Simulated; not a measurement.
# Si2C2H4Zr2, r2SCAN: a self-consistent calculation at fixed positions

Program: an electronic-structure code (development build), plane waves with its own PAW datasets. The cell is a stack of two films. It was generated, and needn't be a real material.

## Input

Lengths are in Å, energies in eV and positions fractional. Keys for the starting density, mixing and convergence are left out.

```yaml
crystal:
  lattice:
    - [3.260023, 0.052451, 0.053365]
    - [1.589966, 2.857864, 0.003743]
    - [0.193644, -0.088742, 11.346224]
  atoms:
    - { symbol: Si, position: [0.527955, 0.426048, 0.065323] }
    - { symbol: Si, position: [0.843288, 0.816482, 0.270483] }
    - { symbol: C, position: [0.826488, 0.799135, 0.131979] }
    - { symbol: C, position: [0.09675, 0.168537, 0.324293] }
    - { symbol: H, position: [0.732152, 0.22076, 0.508063] }
    - { symbol: H, position: [0.13214, 0.532225, 0.773051] }
    - { symbol: H, position: [0.37584, 0.896474, 0.62333] }
    - { symbol: H, position: [0.758344, 0.248301, 0.896377] }
    - { symbol: Zr, position: [0.037184, 0.53265, 0.574093] }
    - { symbol: Zr, position: [0.471205, 0.909192, 0.81841] }
kpoints:
  mp_grid: { grid: [6, 6, 2], shift: [0.0, 0.5, 0.0] }
magnetization:
  spin_polarized: false
scf:
  occupations: { method: cold, width: 0.2614 }
  lower_state_search: "off"
hamiltonian:
  pseudopotentials: { kind: paw }
  xc: r2scan
basis:
  ecutwfc: 500
```

## Result

- Free energy: -10234.0867 eV per cell, -1023.4087 eV per atom (its zero depends on the PAW datasets)
- Energy extrapolated to zero smearing: -10234.0910 eV per cell
- Valence electrons: 44
- k-points at the start of the run: 36
- Spin: not polarised

Electrons near each atom are the smooth valence density's integral over a sphere (radii in Å: Si 1.40, C 1.06, H 0.66, Zr 1.40). The spheres may overlap, only waves up to 11 Å⁻¹ are summed, and the values aren't ionic charges.

| Atom | Electrons |
|---|---|
| Si 1 | 3.58 |
| Si 2 | 4.84 |
| C 3 | 4.25 |
| C 4 | 3.81 |
| H 5 | 0.73 |
| H 6 | 0.78 |
| H 7 | 0.78 |
| H 8 | 0.71 |
| Zr 9 | 10.13 |
| Zr 10 | 10.20 |

Long-wave Fourier components of the smooth valence density, as its integral over the cell times exp(-iG·r), in electrons:

| h k l | d, Å | Re | Im |
|---|---|---|---|
| 0 0 1 | 11.340 | -2.43 | 6.23 |
| 0 0 2 | 5.670 | -3.52 | -2.22 |
| 0 0 3 | 3.780 | -7.50 | 4.64 |
| 0 0 4 | 2.835 | -4.72 | -14.1 |
| 0 1 0 | 2.832 | 0.74 | 3.90 |
| 1 1 0 | 2.828 | -9.53 | -0.98 |
| 1 0 0 | 2.822 | 2.44 | -0.18 |
| 1 0 1 | 2.762 | -4.23 | -2.12 |
| 0 1 -1 | 2.758 | 7.68 | 2.25 |
| 1 1 1 | 2.757 | 4.42 | -4.97 |
| 0 1 1 | 2.737 | 2.61 | 2.02 |
| 1 1 -1 | 2.730 | 0.12 | 3.15 |
| 1 0 -1 | 2.715 | -9.60 | 7.41 |
| 1 0 2 | 2.564 | 5.23 | -4.81 |

This state isn't known to be the ground state.
